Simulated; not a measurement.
# DyRh, a composed functional: a self-consistent calculation at fixed positions

Program: an electronic-structure code (development build), plane waves with its own PAW datasets. The cell matches entry 1524191 of the Crystallography Open Database, at 0.982 times its volume per atom.

## Input

Lengths are in Å, energies in eV and positions fractional. Keys for the starting density, mixing and convergence are left out.

```yaml
crystal:
  lattice:
    - [3.37393092, 0.0, 0.0]
    - [0.0, 3.37393092, 0.0]
    - [0.0, 0.0, 3.37393092]
  atoms:
    - { symbol: Dy, position: [0.0, 0.0, 0.0], spin: 5.0 }
    - { symbol: Rh, position: [0.5, 0.5, 0.5], spin: 1.0 }
kpoints:
  mp_grid: { grid: [5, 5, 5], shift: [0, 0, 0] }
magnetization:
  spin_polarized: true
scf:
  occupations: { method: fermi_dirac, width: 0.0543 }
hamiltonian:
  pseudopotentials: { kind: paw }
  xc:
    exchange: pbe
    correlation: pbe
    exx: [{ coeff: 0.381, omega: 1.099 }, { coeff: 0.105 }]
basis:
  ecutwfc: 420
```

## Result

- Free energy: -17014.0248 eV per cell, -8507.0124 eV per atom (its zero depends on the PAW datasets)
- Energy extrapolated to zero smearing: -17014.0248 eV per cell
- Valence electrons: 37
- k-points at the start of the run: 10
- Spin: collinear
- Total spin moment of the cell: about 5.0 μB

Electrons near each atom are the smooth valence density's integral over a sphere (radii in Å: Dy 1.40, Rh 1.40). The spheres may overlap, only waves up to 11 Å⁻¹ are summed, and the values aren't ionic charges. The spin moments are the program's own, from other spheres that don't overlap.

| Atom | Electrons | Spin moment, μB |
|---|---|---|
| Dy 1 | 17.85 | 5.06 |
| Rh 2 | 16.37 | -0.14 |

Long-wave Fourier components of the smooth valence density, as its integral over the cell times exp(-iG·r), in electrons:

| h k l | d, Å | Re | Im |
|---|---|---|---|
| 0 0 1 | 3.374 | 1.72 | 0.00 |
| 0 1 0 | 3.374 | 1.71 | 0.00 |
| 1 0 0 | 3.374 | 1.71 | 0.00 |
| 0 1 1 | 2.386 | 18.8 | 0.00 |
| 0 1 -1 | 2.386 | 18.8 | 0.00 |
| 1 0 1 | 2.386 | 18.8 | 0.00 |
| 1 0 -1 | 2.386 | 18.8 | 0.00 |
| 1 1 0 | 2.386 | 18.8 | 0.00 |
| 1 -1 0 | 2.386 | 18.8 | 0.00 |
| 1 1 1 | 1.948 | 1.94 | 0.00 |
| 1 1 -1 | 1.948 | 1.94 | 0.00 |
| 1 -1 1 | 1.948 | 1.94 | 0.00 |
| 1 -1 -1 | 1.948 | 1.94 | 0.00 |
| 0 0 2 | 1.687 | 11.6 | 0.00 |

A later search on this cell and these settings reached a lower state, so the state above isn't the ground state. An open f shell has many self-consistent states, and a run often ends in a higher one.
